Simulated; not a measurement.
# S7P2Tl2, r2SCAN: a self-consistent calculation at fixed positions

Program: an electronic-structure code (development build), plane waves with its own PAW datasets. The cell is a known structure type with other elements put in, then strained and with its atoms displaced. It was generated, and needn't be a real material.

## Input

Lengths are in Å, energies in eV and positions fractional. Keys for the starting density, mixing and convergence are left out.

```yaml
crystal:
  lattice:
    - [-0.036702, 5.731025, -0.0208]
    - [5.444695, -2.899799, -0.050391]
    - [2.025946, 0.015943, -7.905029]
  atoms:
    - { symbol: S, position: [0.787024, 0.058829, 0.753197] }
    - { symbol: S, position: [0.745093, 0.92844, 0.235952] }
    - { symbol: S, position: [0.626401, 0.511355, 0.654677] }
    - { symbol: S, position: [0.095158, 0.478958, 0.353261] }
    - { symbol: P, position: [0.923674, 0.821293, 0.706531] }
    - { symbol: P, position: [0.096129, 0.1512, 0.302336] }
    - { symbol: Tl, position: [0.196314, 0.408809, 0.815589] }
    - { symbol: Tl, position: [0.80122, 0.56944, 0.215546] }
    - { symbol: S, position: [0.127489, 0.741662, 0.908142] }
    - { symbol: S, position: [0.38254, 0.253189, 0.090426] }
    - { symbol: S, position: [0.207566, 0.983136, 0.51237] }
kpoints:
  mp_grid: { grid: [4, 4, 3], shift: [0.5, 0.0, 0.5] }
magnetization:
  spin_polarized: false
scf:
  occupations: { method: fermi_dirac }
  lower_state_search: "off"
hamiltonian:
  pseudopotentials: { kind: paw }
  xc: r2scan
basis:
  ecutwfc: 500
```

## Result

- Free energy: -30775.9242 eV per cell, -2797.8113 eV per atom (its zero depends on the PAW datasets)
- Energy extrapolated to zero smearing: -30775.8563 eV per cell
- Valence electrons: 78
- k-points at the start of the run: 24
- Spin: not polarised

Electrons near each atom are the smooth valence density's integral over a sphere (radii in Å: S 1.32, P 1.39, Tl 1.40). The spheres may overlap, only waves up to 11 Å⁻¹ are summed, and the values aren't ionic charges.

| Atom | Electrons |
|---|---|
| S 1 | 5.45 |
| S 2 | 5.55 |
| S 3 | 5.52 |
| S 4 | 5.51 |
| P 5 | 5.69 |
| P 6 | 5.42 |
| Tl 7 | 11.43 |
| Tl 8 | 11.52 |
| S 9 | 5.41 |
| S 10 | 5.37 |
| S 11 | 5.72 |

Long-wave Fourier components of the smooth valence density, as its integral over the cell times exp(-iG·r), in electrons:

| h k l | d, Å | Re | Im |
|---|---|---|---|
| 0 0 1 | 7.882 | 2.68 | 0.04 |
| 0 1 0 | 5.241 | -10.9 | -0.39 |
| 1 -1 0 | 5.058 | 10.9 | -2.94 |
| 0 1 1 | 5.003 | -3.60 | -0.41 |
| 1 0 0 | 4.998 | 14.4 | -1.15 |
| 1 -1 -1 | 4.507 | 9.58 | 1.04 |
| 1 0 1 | 4.494 | 8.93 | -2.82 |
| 1 -1 1 | 4.045 | -11.0 | 1.43 |
| 1 0 -1 | 3.993 | -10.8 | -1.59 |
| 0 0 2 | 3.941 | -21.0 | 2.04 |
| 0 1 -1 | 3.921 | -6.50 | -2.10 |
| 0 1 2 | 3.635 | 10.4 | -3.06 |
| 1 0 2 | 3.311 | 6.74 | -3.20 |
| 1 -1 -2 | 3.304 | 8.31 | -0.51 |

This state isn't known to be the ground state.
